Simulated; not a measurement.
# InRb2Cl6Na, r2SCAN: a self-consistent calculation at fixed positions

Program: an electronic-structure code (development build), plane waves with its own PAW datasets. The cell is a known structure type with other elements put in, at an estimated volume. It was generated, and needn't be a real material.

## Input

Lengths are in Å, energies in eV and positions fractional. Keys for the starting density, mixing and convergence are left out.

```yaml
crystal:
  lattice:
    - [0.0, 5.250944, 5.250944]
    - [5.250944, 0.0, 5.250944]
    - [5.250944, 5.250944, 0.0]
  atoms:
    - { symbol: In, position: [0.5, 0.5, 0.5] }
    - { symbol: Rb, position: [0.25, 0.25, 0.25] }
    - { symbol: Rb, position: [0.75, 0.75, 0.75] }
    - { symbol: Cl, position: [0.73859, 0.26141, 0.26141] }
    - { symbol: Cl, position: [0.26141, 0.73859, 0.26141] }
    - { symbol: Cl, position: [0.26141, 0.73859, 0.73859] }
    - { symbol: Cl, position: [0.73859, 0.26141, 0.73859] }
    - { symbol: Cl, position: [0.26141, 0.26141, 0.73859] }
    - { symbol: Cl, position: [0.73859, 0.73859, 0.26141] }
    - { symbol: Na, position: [0.0, 0.0, 0.0] }
kpoints:
  mp_grid: { grid: [3, 3, 3], shift: [0.0, 0.0, 0.0] }
magnetization:
  spin_polarized: false
scf:
  occupations: { method: gaussian, width: 0.0147 }
  lower_state_search: "off"
hamiltonian:
  pseudopotentials: { kind: paw }
  xc: r2scan
basis:
  ecutwfc: 500
```

## Result

- Free energy: -20176.8273 eV per cell, -2017.6827 eV per atom (its zero depends on the PAW datasets)
- Energy extrapolated to zero smearing: -20176.8273 eV per cell
- Valence electrons: 82
- k-points at the start of the run: 4
- Spin: not polarised

Electrons near each atom are the smooth valence density's integral over a sphere (radii in Å: In 1.40, Rb 1.40, Cl 1.28, Na 1.40). The spheres may overlap, only waves up to 11 Å⁻¹ are summed, and the values aren't ionic charges.

| Atom | Electrons |
|---|---|
| In 1 | 11.37 |
| Rb 2 | 7.42 |
| Rb 3 | 7.42 |
| Cl 4 | 6.25 |
| Cl 5 | 6.25 |
| Cl 6 | 6.25 |
| Cl 7 | 6.25 |
| Cl 8 | 6.25 |
| Cl 9 | 6.25 |
| Na 10 | 8.27 |

Long-wave Fourier components of the smooth valence density, as its integral over the cell times exp(-iG·r), in electrons:

| h k l | d, Å | Re | Im |
|---|---|---|---|
| 0 0 1 | 6.063 | -5.42 | 0.00 |
| 0 1 0 | 6.063 | -5.42 | 0.00 |
| 1 0 0 | 6.063 | -5.42 | 0.00 |
| 1 1 1 | 6.063 | -5.42 | 0.00 |
| 0 1 1 | 5.251 | 16.4 | 0.00 |
| 1 0 1 | 5.251 | 16.4 | 0.00 |
| 1 1 0 | 5.251 | 16.4 | 0.00 |
| 0 1 -1 | 3.713 | 17.3 | 0.00 |
| 1 0 -1 | 3.713 | 17.3 | 0.00 |
| 1 1 2 | 3.713 | 17.3 | 0.00 |
| 1 -1 0 | 3.713 | 17.3 | 0.00 |
| 1 2 1 | 3.713 | 17.3 | 0.00 |
| 2 1 1 | 3.713 | 17.3 | 0.00 |
| 0 1 2 | 3.166 | -0.47 | 0.00 |

This state isn't known to be the ground state.
